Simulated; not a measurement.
# CCa2YCl3, revPBE: a self-consistent calculation at fixed positions

Program: an electronic-structure code (development build), plane waves with its own PAW datasets. The cell is a crystal's, with a point defect. It was generated, and needn't be a real material.

## Input

Lengths are in Å, energies in eV and positions fractional. Keys for the starting density, mixing and convergence are left out.

```yaml
crystal:
  lattice:
    - [5.67394, -0.018371, -0.001423]
    - [-0.018371, 5.72223, 0.010021]
    - [-0.001423, 0.010021, 5.697861]
  atoms:
    - { symbol: C, position: [0.005473, 0.007947, 0.068684] }
    - { symbol: Ca, position: [0.501368, 0.980485, 0.98028] }
    - { symbol: Ca, position: [0.016799, 0.491983, 0.954557] }
    - { symbol: "Y", position: [0.985916, 0.992599, 0.503236] }
    - { symbol: Cl, position: [0.969276, 0.491763, 0.484555] }
    - { symbol: Cl, position: [0.517976, 0.021273, 0.450885] }
    - { symbol: Cl, position: [0.537212, 0.533507, 0.013116] }
kpoints:
  mp_grid: { grid: [3, 3, 3], shift: [0.0, 0.0, 0.5] }
magnetization:
  spin_polarized: false
scf:
  occupations: { method: fermi_dirac }
  lower_state_search: "off"
hamiltonian:
  pseudopotentials: { kind: paw }
  xc: revpbe
total_charge: -1
basis:
  ecutwfc: 420
```

## Result

- Free energy: -10993.0419 eV per cell, -1570.4346 eV per atom (its zero depends on the PAW datasets)
- Energy extrapolated to zero smearing: -10992.9848 eV per cell
- Valence electrons: 57
- k-points at the start of the run: 14
- Spin: not polarised

Electrons near each atom are the smooth valence density's integral over a sphere (radii in Å: C 1.06, Ca 1.40, Y 1.40, Cl 1.28). The spheres may overlap, only waves up to 11 Å⁻¹ are summed, and the values aren't ionic charges.

| Atom | Electrons |
|---|---|
| C 1 | 3.34 |
| Ca 2 | 8.50 |
| Ca 3 | 8.46 |
| Y 4 | 8.91 |
| Cl 5 | 6.30 |
| Cl 6 | 6.31 |
| Cl 7 | 6.31 |

Long-wave Fourier components of the smooth valence density, as its integral over the cell times exp(-iG·r), in electrons:

| h k l | d, Å | Re | Im |
|---|---|---|---|
| 0 1 0 | 5.722 | 6.62 | 0.96 |
| 0 0 1 | 5.698 | 5.30 | -0.91 |
| 1 0 0 | 5.674 | 6.56 | 2.96 |
| 0 1 1 | 4.045 | -8.42 | -0.95 |
| 1 -1 0 | 4.042 | -8.16 | 1.43 |
| 0 1 -1 | 4.030 | -7.93 | 4.82 |
| 1 0 -1 | 4.021 | -9.47 | -3.02 |
| 1 0 1 | 4.019 | -8.43 | -0.36 |
| 1 1 0 | 4.016 | -8.49 | -1.85 |
| 1 -1 -1 | 3.301 | -2.89 | 4.21 |
| 1 -1 1 | 3.292 | -3.73 | -0.16 |
| 1 1 1 | 3.286 | -4.00 | -5.28 |
| 1 1 -1 | 3.279 | -3.92 | -0.90 |
| 0 2 0 | 2.861 | 27.3 | 0.21 |

This state isn't known to be the ground state.
